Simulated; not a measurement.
# SSnAg4La2, PBE: a self-consistent calculation at fixed positions

Program: an electronic-structure code (development build), plane waves with its own PAW datasets. The cell is a crystal's, with a point defect. It was generated, and needn't be a real material.

## Input

Lengths are in Å, energies in eV and positions fractional. Keys for the starting density, mixing and convergence are left out.

```yaml
crystal:
  lattice:
    - [-3.446221, 0.006518, 3.447812]
    - [3.420855, -0.007958, 3.422446]
    - [-0.014476, 6.877223, -0.00144]
  atoms:
    - { symbol: S, position: [0.999235, 0.996635, 0.005728] }
    - { symbol: Sn, position: [0.501429, 0.498472, 0.500247] }
    - { symbol: Ag, position: [0.978878, 0.465308, 0.269831] }
    - { symbol: Ag, position: [0.495886, 0.002243, 0.744216] }
    - { symbol: Ag, position: [0.994972, 0.478089, 0.756406] }
    - { symbol: Ag, position: [0.496258, 0.010087, 0.256924] }
    - { symbol: La, position: [0.008265, 0.980994, 0.491148] }
    - { symbol: La, position: [0.523158, 0.512121, 0.994657] }
kpoints:
  mp_grid: { grid: [4, 4, 3], shift: [0.5, 0.0, 0.0] }
magnetization:
  spin_polarized: false
scf:
  occupations: { method: fermi_dirac }
hamiltonian:
  pseudopotentials: { kind: paw }
  xc: pbe
total_charge: -2
basis:
  ecutwfc: 420
```

## Result

- Free energy: -49757.8604 eV per cell, -6219.7325 eV per atom (its zero depends on the PAW datasets)
- Energy extrapolated to zero smearing: -49757.7980 eV per cell
- Valence electrons: 120
- k-points at the start of the run: 24
- Spin: not polarised

Electrons near each atom are the smooth valence density's integral over a sphere (radii in Å: S 1.32, Sn 1.40, Ag 1.40, La 1.40). The spheres may overlap, only waves up to 11 Å⁻¹ are summed, and the values aren't ionic charges.

| Atom | Electrons |
|---|---|
| S 1 | 5.27 |
| Sn 2 | 12.51 |
| Ag 3 | 18.38 |
| Ag 4 | 18.35 |
| Ag 5 | 18.34 |
| Ag 6 | 18.36 |
| La 7 | 8.58 |
| La 8 | 8.53 |

Long-wave Fourier components of the smooth valence density, as its integral over the cell times exp(-iG·r), in electrons:

| h k l | d, Å | Re | Im |
|---|---|---|---|
| 0 0 1 | 6.877 | -10.1 | -0.22 |
| 1 0 0 | 4.875 | -6.78 | 2.64 |
| 0 1 0 | 4.839 | -6.21 | -5.49 |
| 1 0 1 | 3.982 | 3.36 | 0.46 |
| 1 0 -1 | 3.972 | 0.44 | 1.38 |
| 0 1 -1 | 3.964 | 3.83 | 1.26 |
| 0 1 1 | 3.951 | 0.14 | -0.69 |
| 0 0 2 | 3.439 | -32.5 | 5.37 |
| 1 1 0 | 3.435 | -32.1 | -7.36 |
| 1 -1 0 | 3.433 | -32.9 | -0.55 |
| 1 -1 1 | 3.077 | -4.32 | 0.21 |
| 1 1 -1 | 3.074 | -2.14 | 0.19 |
| 1 1 1 | 3.072 | -5.15 | -1.58 |
| 1 -1 -1 | 3.067 | -2.50 | 0.79 |

This state isn't known to be the ground state.
